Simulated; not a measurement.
# Rh, r2SCAN: a self-consistent calculation at fixed positions

Program: an electronic-structure code (development build), plane waves with its own PAW datasets. The cell is a known structure type with other elements put in, then strained and with its atoms displaced. It was generated, and needn't be a real material.

## Input

Lengths are in Å, energies in eV and positions fractional. Keys for the starting density, mixing and convergence are left out.

```yaml
crystal:
  lattice:
    - [0.037125, 1.769746, 1.881556]
    - [1.844735, 0.017452, 1.901229]
    - [1.830366, 1.775051, 0.03182]
  atoms:
    - { symbol: Rh, position: [0.98908, 0.994491, 0.003431] }
kpoints:
  mp_grid: { grid: [8, 8, 8], shift: [0.5, 0.5, 0.5] }
magnetization:
  spin_polarized: false
scf:
  occupations: { method: gaussian, width: 0.0174 }
  lower_state_search: "off"
hamiltonian:
  pseudopotentials: { kind: paw }
  xc: r2scan
basis:
  ecutwfc: 500
```

## Result

- Free energy: -6414.9950 eV per cell, -6414.9950 eV per atom (its zero depends on the PAW datasets)
- Energy extrapolated to zero smearing: -6414.9949 eV per cell
- Valence electrons: 17
- k-points at the start of the run: 256
- Spin: not polarised

Electrons near each atom are the smooth valence density's integral over a sphere (radii in Å: Rh 1.40). The spheres may overlap, only waves up to 11 Å⁻¹ are summed, and the values aren't ionic charges.

| Atom | Electrons |
|---|---|
| Rh 1 | 16.91 |

Long-wave Fourier components of the smooth valence density, as its integral over the cell times exp(-iG·r), in electrons:

| h k l | d, Å | Re | Im |
|---|---|---|---|
| 1 1 1 | 2.131 | 7.26 | 0.59 |
| 0 1 0 | 2.104 | 7.17 | 0.25 |
| 0 0 1 | 2.084 | 7.06 | -0.15 |
| 1 0 0 | 2.075 | 7.01 | 0.48 |
| 1 1 0 | 1.875 | 5.95 | 0.62 |
| 0 1 1 | 1.818 | 5.67 | 0.07 |
| 1 0 1 | 1.764 | 5.35 | 0.25 |
| 1 2 1 | 1.324 | 2.64 | 0.31 |
| 2 1 1 | 1.289 | 2.39 | 0.36 |
| 1 0 -1 | 1.288 | 2.42 | 0.22 |
| 0 1 -1 | 1.280 | 2.37 | 0.13 |
| 1 1 2 | 1.274 | 2.32 | 0.14 |
| 1 -1 0 | 1.258 | 2.24 | 0.08 |
| 2 2 1 | 1.133 | 1.45 | 0.27 |

This state isn't known to be the ground state.
